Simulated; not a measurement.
# Si4Sr2Ni2, PBE: a self-consistent calculation at fixed positions

Program: an electronic-structure code (development build), plane waves with its own PAW datasets. The cell is a known structure type with other elements put in, then strained and with its atoms displaced. It was generated, and needn't be a real material.

## Input

Lengths are in Å, energies in eV and positions fractional. Keys for the starting density, mixing and convergence are left out.

```yaml
crystal:
  lattice:
    - [4.203242, 0.018873, 0.019647]
    - [2.061253, -9.146691, 0.06345]
    - [-0.019432, 0.024797, -4.186543]
  atoms:
    - { symbol: Si, position: [0.027741, 0.912785, 0.780917] }
    - { symbol: Si, position: [0.959129, 0.076212, 0.263374] }
    - { symbol: Sr, position: [0.396911, 0.224122, 0.734757] }
    - { symbol: Sr, position: [0.60686, 0.782627, 0.261588] }
    - { symbol: Si, position: [0.763972, 0.494024, 0.746374] }
    - { symbol: Si, position: [0.220154, 0.508287, 0.258004] }
    - { symbol: Ni, position: [0.176386, 0.664488, 0.759864] }
    - { symbol: Ni, position: [0.820118, 0.340713, 0.207906] }
kpoints:
  mp_grid: { grid: [5, 2, 4], shift: [0.5, 0.0, 0.0] }
magnetization:
  spin_polarized: false
scf:
  occupations: { method: methfessel_paxton, width: 0.0289 }
  lower_state_search: "off"
hamiltonian:
  pseudopotentials: { kind: paw }
  xc: pbe
basis:
  ecutwfc: 420
```

## Result

- Free energy: -21314.1281 eV per cell, -2664.2660 eV per atom (its zero depends on the PAW datasets)
- Energy extrapolated to zero smearing: -21314.1280 eV per cell
- Valence electrons: 72
- k-points at the start of the run: 22
- Spin: not polarised

Electrons near each atom are the smooth valence density's integral over a sphere (radii in Å: Si 1.40, Sr 1.40, Ni 1.38). The spheres may overlap, only waves up to 11 Å⁻¹ are summed, and the values aren't ionic charges.

| Atom | Electrons |
|---|---|
| Si 1 | 3.29 |
| Si 2 | 3.23 |
| Sr 3 | 8.11 |
| Sr 4 | 8.13 |
| Si 5 | 3.20 |
| Si 6 | 3.19 |
| Ni 7 | 17.72 |
| Ni 8 | 17.67 |

Long-wave Fourier components of the smooth valence density, as its integral over the cell times exp(-iG·r), in electrons:

| h k l | d, Å | Re | Im |
|---|---|---|---|
| 0 1 0 | 9.155 | -15.9 | 0.50 |
| 0 2 0 | 4.578 | -20.0 | 1.12 |
| 0 0 1 | 4.186 | 4.04 | 0.46 |
| 1 0 0 | 4.104 | 7.97 | 0.46 |
| 1 1 0 | 4.088 | 10.6 | 0.50 |
| 0 1 -1 | 3.824 | 12.7 | -1.93 |
| 0 1 1 | 3.790 | -17.7 | -2.31 |
| 1 -1 0 | 3.476 | -22.2 | -0.77 |
| 1 2 0 | 3.447 | -21.2 | 0.57 |
| 0 2 -1 | 3.108 | -26.7 | 4.17 |
| 0 2 1 | 3.071 | 24.2 | 1.56 |
| 0 3 0 | 3.052 | 20.4 | -1.02 |
| 1 1 -1 | 2.942 | 29.9 | -2.91 |
| 1 0 -1 | 2.940 | -25.2 | 2.18 |

This state isn't known to be the ground state.
